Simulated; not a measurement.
# H2Cl2Er2, a composed functional: a self-consistent calculation at fixed positions

Program: an electronic-structure code (development build), plane waves with its own PAW datasets. The cell matches entry 1530725 of the Crystallography Open Database, at 1.046 times its volume per atom.

## Input

Lengths are in Å, energies in eV and positions fractional. Keys for the starting density, mixing and convergence are left out.

```yaml
crystal:
  lattice:
    - [1.880301, 3.256776, 0.0]
    - [-1.880301, 3.256776, 0.0]
    - [-1.880301, 1.085589, 9.199173]
  atoms:
    - { symbol: H, position: [0.198, 0.604, 0.594] }
    - { symbol: H, position: [0.802, 0.396, 0.406] }
    - { symbol: Cl, position: [0.3893, 0.2214, 0.1679] }
    - { symbol: Cl, position: [0.6107, 0.7786, 0.8321] }
    - { symbol: Er, position: [0.11723, 0.76554, 0.35169] }
    - { symbol: Er, position: [0.88277, 0.23446, 0.64831] }
kpoints:
  mp_grid: { grid: [6, 6, 2], shift: [0.0, 0.0, 0.5] }
magnetization:
  spin_polarized: false
scf:
  occupations: { method: fermi_dirac, width: 0.0352 }
  lower_state_search: "off"
hamiltonian:
  pseudopotentials: { kind: paw }
  xc:
    exchange: { pbe: { weight: 1.0, kappa: 0.883, mu: 0.195 } }
    correlation: pbe
basis:
  ecutwfc: 420
```

## Result

- Free energy: -26301.0504 eV per cell, -4383.5084 eV per atom (its zero depends on the PAW datasets)
- Energy extrapolated to zero smearing: -26300.9032 eV per cell
- Valence electrons: 60
- k-points at the start of the run: 21
- Spin: not polarised

Electrons near each atom are the smooth valence density's integral over a sphere (radii in Å: H 0.66, Cl 1.28, Er 1.40). The spheres may overlap, only waves up to 11 Å⁻¹ are summed, and the values aren't ionic charges.

| Atom | Electrons |
|---|---|
| H 1 | 0.70 |
| H 2 | 0.70 |
| Cl 3 | 6.25 |
| Cl 4 | 6.25 |
| Er 5 | 20.04 |
| Er 6 | 20.04 |

Long-wave Fourier components of the smooth valence density, as its integral over the cell times exp(-iG·r), in electrons:

| h k l | d, Å | Re | Im |
|---|---|---|---|
| 0 0 1 | 9.199 | -19.9 | 0.00 |
| 0 0 2 | 4.600 | -14.9 | 0.00 |
| 0 1 1 | 3.234 | 17.1 | 0.00 |
| 1 0 0 | 3.234 | 17.1 | 0.00 |
| 1 1 0 | 3.234 | 17.1 | 0.00 |
| 0 1 0 | 3.170 | 3.04 | 0.00 |
| 1 0 -1 | 3.170 | 3.04 | 0.00 |
| 1 1 1 | 3.170 | 3.04 | 0.00 |
| 0 0 3 | 3.066 | 20.8 | 0.00 |
| 0 1 2 | 2.945 | -34.3 | 0.00 |
| 1 0 1 | 2.945 | -34.3 | 0.00 |
| 1 1 -1 | 2.945 | -34.3 | 0.00 |
| 0 1 -1 | 2.805 | -16.4 | 0.00 |
| 1 0 -2 | 2.805 | -16.4 | 0.00 |

This state isn't known to be the ground state.
